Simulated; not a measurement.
# Ba2ZnWO6, PBEsol: a self-consistent calculation at fixed positions

Program: an electronic-structure code (development build), plane waves with its own PAW datasets. The cell is a known structure type with other elements put in, at an estimated volume. It was generated, and needn't be a real material.

## Input

Lengths are in Å, energies in eV and positions fractional. Keys for the starting density, mixing and convergence are left out.

```yaml
crystal:
  lattice:
    - [0.0, 4.062001, 4.062001]
    - [4.062001, 0.0, 4.062001]
    - [4.062001, 4.062001, 0.0]
  atoms:
    - { symbol: Ba, position: [0.25, 0.25, 0.25] }
    - { symbol: Ba, position: [0.75, 0.75, 0.75] }
    - { symbol: Zn, position: [0.0, 0.0, 0.0] }
    - { symbol: W, position: [0.5, 0.5, 0.5] }
    - { symbol: O, position: [0.73797, 0.26203, 0.26203] }
    - { symbol: O, position: [0.26203, 0.73797, 0.26203] }
    - { symbol: O, position: [0.26203, 0.73797, 0.73797] }
    - { symbol: O, position: [0.73797, 0.26203, 0.73797] }
    - { symbol: O, position: [0.26203, 0.26203, 0.73797] }
    - { symbol: O, position: [0.73797, 0.73797, 0.26203] }
kpoints:
  mp_grid: { grid: [4, 4, 4], shift: [0.0, 0.0, 0.0] }
magnetization:
  spin_polarized: false
scf:
  occupations: { method: methfessel_paxton, width: 0.107 }
  lower_state_search: "off"
hamiltonian:
  pseudopotentials: { kind: paw }
  xc: pbesol
basis:
  ecutwfc: 420
```

## Result

- Free energy: -28637.8102 eV per cell, -2863.7810 eV per atom (its zero depends on the PAW datasets)
- Energy extrapolated to zero smearing: -28637.8102 eV per cell
- Valence electrons: 82
- k-points at the start of the run: 8
- Spin: not polarised

Electrons near each atom are the smooth valence density's integral over a sphere (radii in Å: Ba 1.40, Zn 1.40, W 1.40, O 0.95). The spheres may overlap, only waves up to 11 Å⁻¹ are summed, and the values aren't ionic charges.

| Atom | Electrons |
|---|---|
| Ba 1 | 7.42 |
| Ba 2 | 7.42 |
| Zn 3 | 11.43 |
| W 4 | 13.48 |
| O 5 | 5.71 |
| O 6 | 5.71 |
| O 7 | 5.71 |
| O 8 | 5.71 |
| O 9 | 5.71 |
| O 10 | 5.71 |

Long-wave Fourier components of the smooth valence density, as its integral over the cell times exp(-iG·r), in electrons:

| h k l | d, Å | Re | Im |
|---|---|---|---|
| 0 0 1 | 4.690 | -2.59 | 0.00 |
| 0 1 0 | 4.690 | -2.59 | 0.00 |
| 1 0 0 | 4.690 | -2.59 | 0.00 |
| 1 1 1 | 4.690 | -2.59 | 0.00 |
| 0 1 1 | 4.062 | 18.7 | 0.00 |
| 1 0 1 | 4.062 | 18.7 | 0.00 |
| 1 1 0 | 4.062 | 18.7 | 0.00 |
| 0 1 -1 | 2.872 | 12.7 | 0.00 |
| 1 0 -1 | 2.872 | 12.7 | 0.00 |
| 1 1 2 | 2.872 | 12.7 | 0.00 |
| 1 2 1 | 2.872 | 12.7 | 0.00 |
| 1 -1 0 | 2.872 | 12.7 | 0.00 |
| 2 1 1 | 2.872 | 12.7 | 0.00 |
| 0 1 2 | 2.450 | 2.55 | 0.00 |

This state isn't known to be the ground state.
